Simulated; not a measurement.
# As3PrCr, PBE: a self-consistent calculation at fixed positions

Program: an electronic-structure code (development build), plane waves with its own PAW datasets. The cell is a known structure type with other elements put in, then strained and with its atoms displaced. It was generated, and needn't be a real material.

## Input

Lengths are in Å, energies in eV and positions fractional. Keys for the starting density, mixing and convergence are left out.

```yaml
crystal:
  lattice:
    - [4.432671, 0.042119, -0.021391]
    - [0.042119, 4.429556, 0.008311]
    - [-0.021391, 0.008311, 4.484334]
  atoms:
    - { symbol: As, position: [0.473518, 0.4397, 0.986478] }
    - { symbol: As, position: [0.979382, 0.521404, 0.479832] }
    - { symbol: As, position: [0.546162, 0.998831, 0.440869] }
    - { symbol: Pr, position: [0.032883, 0.994166, 0.986155] }
    - { symbol: Cr, position: [0.487575, 0.500493, 0.499472] }
kpoints:
  mp_grid: { grid: [4, 4, 4], shift: [0.5, 0.0, 0.5] }
magnetization:
  spin_polarized: false
scf:
  occupations: { method: fermi_dirac }
  lower_state_search: "off"
hamiltonian:
  pseudopotentials: { kind: paw }
  xc: pbe
basis:
  ecutwfc: 420
```

## Result

- Free energy: -24880.8750 eV per cell, -4976.1750 eV per atom (its zero depends on the PAW datasets)
- Energy extrapolated to zero smearing: -24880.6684 eV per cell
- Valence electrons: 72
- k-points at the start of the run: 32
- Spin: not polarised

Electrons near each atom are the smooth valence density's integral over a sphere (radii in Å: As 1.40, Pr 1.40, Cr 1.40). The spheres may overlap, only waves up to 11 Å⁻¹ are summed, and the values aren't ionic charges.

| Atom | Electrons |
|---|---|
| As 1 | 14.47 |
| As 2 | 14.46 |
| As 3 | 14.46 |
| Pr 4 | 10.53 |
| Cr 5 | 14.64 |

Long-wave Fourier components of the smooth valence density, as its integral over the cell times exp(-iG·r), in electrons:

| h k l | d, Å | Re | Im |
|---|---|---|---|
| 0 0 1 | 4.484 | -14.4 | -4.28 |
| 1 0 0 | 4.432 | -14.9 | 0.36 |
| 0 1 0 | 4.429 | -14.3 | -2.45 |
| 1 0 -1 | 3.167 | 2.92 | -8.29 |
| 1 1 0 | 3.163 | 4.17 | 8.07 |
| 0 1 1 | 3.157 | 7.19 | -7.93 |
| 0 1 -1 | 3.145 | 6.11 | -2.33 |
| 1 0 1 | 3.137 | 5.89 | -4.35 |
| 1 -1 0 | 3.103 | 5.63 | -2.47 |
| 1 1 -1 | 2.590 | 20.0 | -4.39 |
| 1 1 1 | 2.580 | 21.1 | 6.20 |
| 1 -1 -1 | 2.563 | 20.2 | -9.01 |
| 1 -1 1 | 2.541 | 21.9 | 1.57 |
| 0 0 2 | 2.242 | 32.2 | 9.37 |

This state isn't known to be the ground state.
